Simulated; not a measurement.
# CSN2O2H4, PBE: a self-consistent calculation at fixed positions

Program: an electronic-structure code (development build), plane waves with its own PAW datasets. The system is an isolated atom, molecule or cluster in a periodic box.

## Input

Lengths are in Å, energies in eV and positions fractional. Keys for the starting density, mixing and convergence are left out.

```yaml
crystal:
  lattice:
    - [11.110432, 0.0, 0.0]
    - [0.0, 11.681287, 0.0]
    - [0.0, 0.0, 11.826895]
  atoms:
    - { symbol: C, position: [0.532051654, 0.483947239, 0.58839149] }
    - { symbol: S, position: [0.534915056, 0.354835133, 0.50202017] }
    - { symbol: "N", position: [0.538115261, 0.434962342, 0.37703355] }
    - { symbol: "N", position: [0.511154265, 0.548139242, 0.408923922] }
    - { symbol: O, position: [0.551801328, 0.575973565, 0.511633717] }
    - { symbol: O, position: [0.389493218, 0.56141361, 0.408984242] }
    - { symbol: H, position: [0.447026759, 0.492383444, 0.628997999] }
    - { symbol: H, position: [0.601835368, 0.47871262, 0.649533466] }
    - { symbol: H, position: [0.626933418, 0.437179942, 0.350466534] }
    - { symbol: H, position: [0.373066582, 0.645164867, 0.408929342] }
kpoints:
  mp_grid: { grid: [1, 1, 1], shift: [0.0, 0.0, 0.0] }
magnetization:
  spin_polarized: false
scf:
  occupations: { method: fixed }
  lower_state_search: "off"
hamiltonian:
  pseudopotentials: { kind: paw }
  xc: pbe
basis:
  ecutwfc: 420
```

## Result

- Free energy: -3113.8085 eV per cell, -311.3809 eV per atom (its zero depends on the PAW datasets)
- Valence electrons: 36
- k-points at the start of the run: 1
- Spin: not polarised

Electrons near each atom are the smooth valence density's integral over a sphere (radii in Å: C 1.06, S 1.32, N 1.02, O 0.95, H 0.66). The spheres may overlap, only waves up to 11 Å⁻¹ are summed, and the values aren't ionic charges.

| Atom | Electrons |
|---|---|
| C 1 | 4.73 |
| S 2 | 5.77 |
| N 3 | 5.41 |
| N 4 | 5.94 |
| O 5 | 6.05 |
| O 6 | 6.00 |
| H 7 | 0.92 |
| H 8 | 0.92 |
| H 9 | 0.93 |
| H 10 | 0.98 |

Long-wave Fourier components of the smooth valence density, as its integral over the cell times exp(-iG·r), in electrons:

| h k l | d, Å | Re | Im |
|---|---|---|---|
| 0 0 1 | 11.827 | -29.9 | -6.55 |
| 0 1 0 | 11.681 | -30.4 | -0.33 |
| 1 0 0 | 11.110 | -31.8 | 1.81 |
| 0 1 1 | 8.311 | 25.9 | 5.74 |
| 0 1 -1 | 8.311 | 24.1 | -5.57 |
| 1 0 1 | 8.098 | 24.9 | 3.87 |
| 1 0 -1 | 8.098 | 28.2 | -7.04 |
| 1 1 0 | 8.050 | 29.4 | -0.65 |
| 1 -1 0 | 8.050 | 24.4 | -2.00 |
| 1 1 1 | 6.655 | -23.2 | -5.30 |
| 1 1 -1 | 6.655 | -25.0 | 6.75 |
| 1 -1 1 | 6.655 | -18.2 | -1.92 |
| 1 -1 -1 | 6.655 | -22.3 | 4.90 |
| 0 0 2 | 5.913 | 15.9 | 9.30 |

This state isn't known to be the ground state.
